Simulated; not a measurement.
# AuEu, LDA +U with spin-orbit coupling: a self-consistent calculation at fixed positions

Program: an electronic-structure code (development build), plane waves with its own PAW datasets. The cell is a known structure type with other elements put in, then strained and with its atoms displaced. It was generated, and needn't be a real material.

## Input

Lengths are in Å, energies in eV and positions fractional. Keys for the starting density, mixing and convergence are left out.

```yaml
crystal:
  lattice:
    - [-0.001883, 3.053616, 3.061713]
    - [3.058489, -0.001581, 3.061411]
    - [3.063017, 3.057842, -0.006109]
  atoms:
    - { symbol: Au, position: [0.017407, 0.02884, 0.921113] }
    - { symbol: Eu, position: [0.555543, 0.492545, 0.492569], spin: 7, spin_axis: [-0.29813, 0.33075, -0.89539] }
kpoints:
  mp_grid: { grid: [5, 5, 5], shift: [0.0, 0.0, 0.5] }
magnetization:
  noncollinear: true
  spin_orbit: true
scf:
  occupations: { method: fermi_dirac, width: 0.016 }
hamiltonian:
  pseudopotentials: { kind: paw_fr }
  xc: lda
  hubbard:
    projectors: all-electron-ortho-atomic
    sites: [{ species: Eu, l: f, u_eff: 2.21 }]
basis:
  ecutwfc: 420
```

## Result

- Free energy: -21476.4126 eV per cell, -10738.2063 eV per atom (its zero depends on the PAW datasets)
- Energy extrapolated to zero smearing: -21476.4121 eV per cell
- Valence electrons: 36
- k-points at the start of the run: 125
- Spin: spinor wavefunctions
- Total spin moment of the cell: about (0.3, 0.6, -7.0) μB

Electrons near each atom are the smooth valence density's integral over a sphere (radii in Å: Au 1.40, Eu 1.40). The spheres may overlap, only waves up to 11 Å⁻¹ are summed, and the values aren't ionic charges. The spin moments are the program's own, under a smooth weight round each atom that overlaps its neighbours', so an atom can show some of a neighbour's spin and they needn't add up to the total.

| Atom | Electrons | Spin moment (x, y, z), μB |
|---|---|---|
| Au 1 | 17.89 | 0.00, 0.00, -0.01 |
| Eu 2 | 14.87 | 0.28, 0.53, -6.37 |

Eigenvalues of the Hubbard occupation matrices (spin and orbital together):

- Eu 2 4f: 0.00 0.00 0.00 0.00 0.00 0.00 0.01 0.95 0.98 0.98 0.99 0.99 0.99 1.00

Long-wave Fourier components of the smooth valence density, as the integral over the cell of the density times exp(-iG·r), in electrons:

| h k l | d, Å | Re | Im |
|---|---|---|---|
| 0 0 1 | 3.540 | 0.64 | 5.85 |
| 1 0 0 | 3.534 | 2.84 | 2.35 |
| 0 1 0 | 3.533 | 2.04 | -2.93 |
| 1 1 1 | 3.531 | 2.31 | 5.53 |
| 1 1 0 | 3.065 | 20.9 | -6.36 |
| 0 1 1 | 3.062 | 21.2 | 4.62 |
| 1 0 1 | 3.057 | 20.5 | 1.56 |
| 1 0 -1 | 2.168 | 12.9 | -7.17 |
| 0 1 -1 | 2.166 | 13.0 | -5.00 |
| 1 1 2 | 2.164 | 12.7 | 3.73 |
| 1 2 1 | 2.164 | 14.6 | -1.22 |
| 1 -1 0 | 2.162 | 14.2 | -2.03 |
| 2 1 1 | 2.162 | 13.5 | -3.08 |
| 1 1 -1 | 1.850 | -0.70 | -2.51 |

This state isn't known to be the ground state.
